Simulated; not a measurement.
# Ba2H2Br2, a composed functional: a self-consistent calculation at fixed positions

Program: an electronic-structure code (development build), plane waves with its own PAW datasets. The cell is strained, with displaced atoms. It was generated, and needn't be a real material.

## Input

Lengths are in Å, energies in eV and positions fractional. Keys for the starting density, mixing and convergence are left out.

```yaml
crystal:
  lattice:
    - [4.633294, 0.046257, 0.0716]
    - [0.046257, 4.614735, 0.004148]
    - [0.11653, 0.006752, 7.493844]
  atoms:
    - { symbol: Ba, position: [0.969116, 0.476809, 0.17072] }
    - { symbol: Ba, position: [0.44302, 0.962198, 0.803942] }
    - { symbol: H, position: [0.067523, 0.95452, 0.004832] }
    - { symbol: H, position: [0.53131, 0.468949, 0.985856] }
    - { symbol: Br, position: [0.026985, 0.497802, 0.675299] }
    - { symbol: Br, position: [0.424854, 0.967824, 0.298739] }
kpoints:
  mp_grid: { grid: [2, 2, 1], shift: [0, 0, 0] }
magnetization:
  spin_polarized: false
scf:
  occupations: { method: fermi_dirac, width: 0.0609 }
hamiltonian:
  pseudopotentials: { kind: paw }
  xc:
    exchange: pbe
    correlation: pbe
    exx: { coeff: 0.215, omega: 0.289 }
basis:
  ecutwfc: 420
```

## Result

The hybrid ran on the mesh above. Its free energy and density were then corrected to a 4×4×3 mesh, by adding the change that a PBE run showed between the two meshes.

- Free energy: -17517.1490 eV per cell, -2919.5248 eV per atom (its zero depends on the PAW datasets)
- Valence electrons: 36
- k-points at the start of the run: 4
- Spin: not polarised

Electrons near each atom are the smooth valence density's integral over a sphere (radii in Å: Ba 1.40, H 0.66, Br 1.40). The spheres may overlap, only waves up to 11 Å⁻¹ are summed, and the values aren't ionic charges.

| Atom | Electrons |
|---|---|
| Ba 1 | 7.33 |
| Ba 2 | 7.36 |
| H 3 | 0.67 |
| H 4 | 0.64 |
| Br 5 | 6.13 |
| Br 6 | 6.12 |

Long-wave Fourier components of the smooth valence density, as the integral over the cell of the density times exp(-iG·r), in electrons:

| h k l | d, Å | Re | Im |
|---|---|---|---|
| 0 0 1 | 7.491 | 4.02 | 0.20 |
| 1 0 0 | 4.631 | 0.64 | -4.29 |
| 0 1 0 | 4.614 | -0.22 | 1.56 |
| 1 0 1 | 3.995 | 1.30 | -0.99 |
| 0 1 1 | 3.931 | -1.00 | 1.02 |
| 0 1 -1 | 3.926 | 0.77 | -1.23 |
| 1 0 -1 | 3.886 | -1.28 | 2.15 |
| 0 0 2 | 3.746 | -10.1 | -1.83 |
| 1 1 0 | 3.302 | -11.4 | -5.28 |
| 1 -1 0 | 3.236 | -12.7 | -1.82 |
| 1 1 1 | 3.047 | -0.17 | -1.17 |
| 1 1 -1 | 2.996 | 2.52 | -0.76 |
| 1 -1 1 | 2.994 | -0.14 | -1.14 |
| 1 0 2 | 2.957 | 2.61 | -6.85 |

This state isn't known to be the ground state.
